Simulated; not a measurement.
# Zn16O15C, PBEsol: a self-consistent calculation at fixed positions

Program: an electronic-structure code (development build), plane waves with its own PAW datasets. The cell is a crystal's, with a point defect. It was generated, and needn't be a real material.

## Input

Lengths are in Å, energies in eV and positions fractional. Keys for the starting density, mixing and convergence are left out.

```yaml
crystal:
  lattice:
    - [6.51926874, 0.0, 0.0]
    - [-3.25963437, 5.64585235, 0.0]
    - [0.0, 0.0, 10.52861902]
  atoms:
    - { symbol: Zn, position: [0.166666667, 0.833333333, 0.0] }
    - { symbol: Zn, position: [0.166666667, 0.833333333, 0.5] }
    - { symbol: Zn, position: [0.187839279, 0.34391964, 0.003842829] }
    - { symbol: Zn, position: [0.166666667, 0.333333333, 0.5] }
    - { symbol: Zn, position: [0.65608036, 0.812160721, 0.003842829] }
    - { symbol: Zn, position: [0.666666667, 0.833333333, 0.5] }
    - { symbol: Zn, position: [0.65608036, 0.34391964, 0.003842829] }
    - { symbol: Zn, position: [0.666666667, 0.333333333, 0.5] }
    - { symbol: Zn, position: [0.333333333, 0.666666667, 0.25] }
    - { symbol: Zn, position: [0.333333333, 0.666666667, 0.75] }
    - { symbol: Zn, position: [0.333333333, 0.166666667, 0.25] }
    - { symbol: Zn, position: [0.333333333, 0.166666667, 0.75] }
    - { symbol: Zn, position: [0.833333333, 0.666666667, 0.25] }
    - { symbol: Zn, position: [0.833333333, 0.666666667, 0.75] }
    - { symbol: Zn, position: [0.833333333, 0.166666667, 0.25] }
    - { symbol: Zn, position: [0.833333333, 0.166666667, 0.738013718] }
    - { symbol: O, position: [0.166666667, 0.833333333, 0.1895] }
    - { symbol: O, position: [0.166666667, 0.833333333, 0.6895] }
    - { symbol: O, position: [0.166666667, 0.333333333, 0.1895] }
    - { symbol: O, position: [0.166666667, 0.333333333, 0.6895] }
    - { symbol: O, position: [0.666666667, 0.833333333, 0.1895] }
    - { symbol: O, position: [0.666666667, 0.833333333, 0.6895] }
    - { symbol: O, position: [0.666666667, 0.333333333, 0.1895] }
    - { symbol: O, position: [0.666666667, 0.333333333, 0.6895] }
    - { symbol: O, position: [0.333333333, 0.666666667, 0.4395] }
    - { symbol: O, position: [0.333333333, 0.666666667, 0.9395] }
    - { symbol: O, position: [0.333333333, 0.166666667, 0.4395] }
    - { symbol: O, position: [0.333333333, 0.166666667, 0.9395] }
    - { symbol: O, position: [0.833333333, 0.666666667, 0.4395] }
    - { symbol: O, position: [0.833333333, 0.666666667, 0.9395] }
    - { symbol: O, position: [0.833333333, 0.166666667, 0.4395] }
    - { symbol: C, position: [0.833333333, 0.166666667, 0.9395], spin: 1.0 }
kpoints:
  mp_grid: { grid: [3, 3, 2], shift: [0.0, 0.0, 0.5] }
magnetization:
  spin_polarized: true
scf:
  occupations: { method: fermi_dirac, width: 0.0117 }
hamiltonian:
  pseudopotentials: { kind: paw }
  xc: pbesol
basis:
  ecutwfc: 420
total_charge: -1
```

## Result

- Free energy: -61146.4311 eV per cell, -1910.8260 eV per atom (its zero depends on the PAW datasets)
- Energy extrapolated to zero smearing: -61146.4301 eV per cell
- Valence electrons: 287
- k-points at the start of the run: 4
- Spin: collinear

Electrons near each atom are the smooth valence density's integral over a sphere (radii in Å: Zn 1.40, O 0.95, C 1.06). The spheres may overlap, only waves up to 11 Å⁻¹ are summed, and the values aren't ionic charges. The spin moments are the program's own, from other spheres that don't overlap.

| Atom | Electrons | Spin moment, μB |
|---|---|---|
| Zn 1 | 11.79 | 0.00 |
| Zn 2 | 11.80 | 0.00 |
| Zn 3 | 11.94 | 0.03 |
| Zn 4 | 11.81 | 0.00 |
| Zn 5 | 11.94 | 0.03 |
| Zn 6 | 11.81 | 0.00 |
| Zn 7 | 11.94 | 0.03 |
| Zn 8 | 11.81 | 0.00 |
| Zn 9 | 11.82 | 0.00 |
| Zn 10 | 11.79 | 0.00 |
| Zn 11 | 11.82 | 0.00 |
| Zn 12 | 11.79 | 0.00 |
| Zn 13 | 11.82 | 0.00 |
| Zn 14 | 11.79 | 0.00 |
| Zn 15 | 11.78 | 0.00 |
| Zn 16 | 11.91 | 0.03 |
| O 17 | 5.69 | 0.00 |
| O 18 | 5.69 | 0.00 |
| O 19 | 5.70 | 0.01 |
| O 20 | 5.70 | 0.01 |
| O 21 | 5.70 | 0.01 |
| O 22 | 5.70 | 0.01 |
| O 23 | 5.70 | 0.01 |
| O 24 | 5.70 | 0.01 |
| O 25 | 5.69 | 0.00 |
| O 26 | 5.70 | 0.05 |
| O 27 | 5.69 | 0.00 |
| O 28 | 5.70 | 0.05 |
| O 29 | 5.69 | 0.00 |
| O 30 | 5.70 | 0.05 |
| O 31 | 5.69 | 0.00 |
| C 32 | 3.53 | 0.53 |

Long-wave Fourier components of the smooth valence density, as its integral over the cell times exp(-iG·r), in electrons:

| h k l | d, Å | Re | Im |
|---|---|---|---|
| 0 0 1 | 10.529 | -2.63 | -1.56 |
| 1 0 0 | 5.646 | -3.40 | -3.01 |
| 0 1 0 | 5.646 | -3.40 | 3.01 |
| 1 -1 0 | 5.646 | 3.40 | -3.01 |
| 0 0 2 | 5.264 | -1.33 | -4.38 |
| 1 0 1 | 4.976 | -2.80 | -3.73 |
| 1 0 -1 | 4.976 | -4.44 | -3.34 |
| 0 1 1 | 4.976 | -4.44 | 3.34 |
| 0 1 -1 | 4.976 | -2.80 | 3.73 |
| 1 -1 1 | 4.976 | 4.44 | -3.34 |
| 1 -1 -1 | 4.976 | 2.80 | -3.73 |
| 0 1 2 | 3.850 | -5.59 | 1.34 |
| 0 1 -2 | 3.850 | -0.07 | 3.48 |
| 1 0 2 | 3.850 | -0.07 | -3.48 |

This state isn't known to be the ground state.
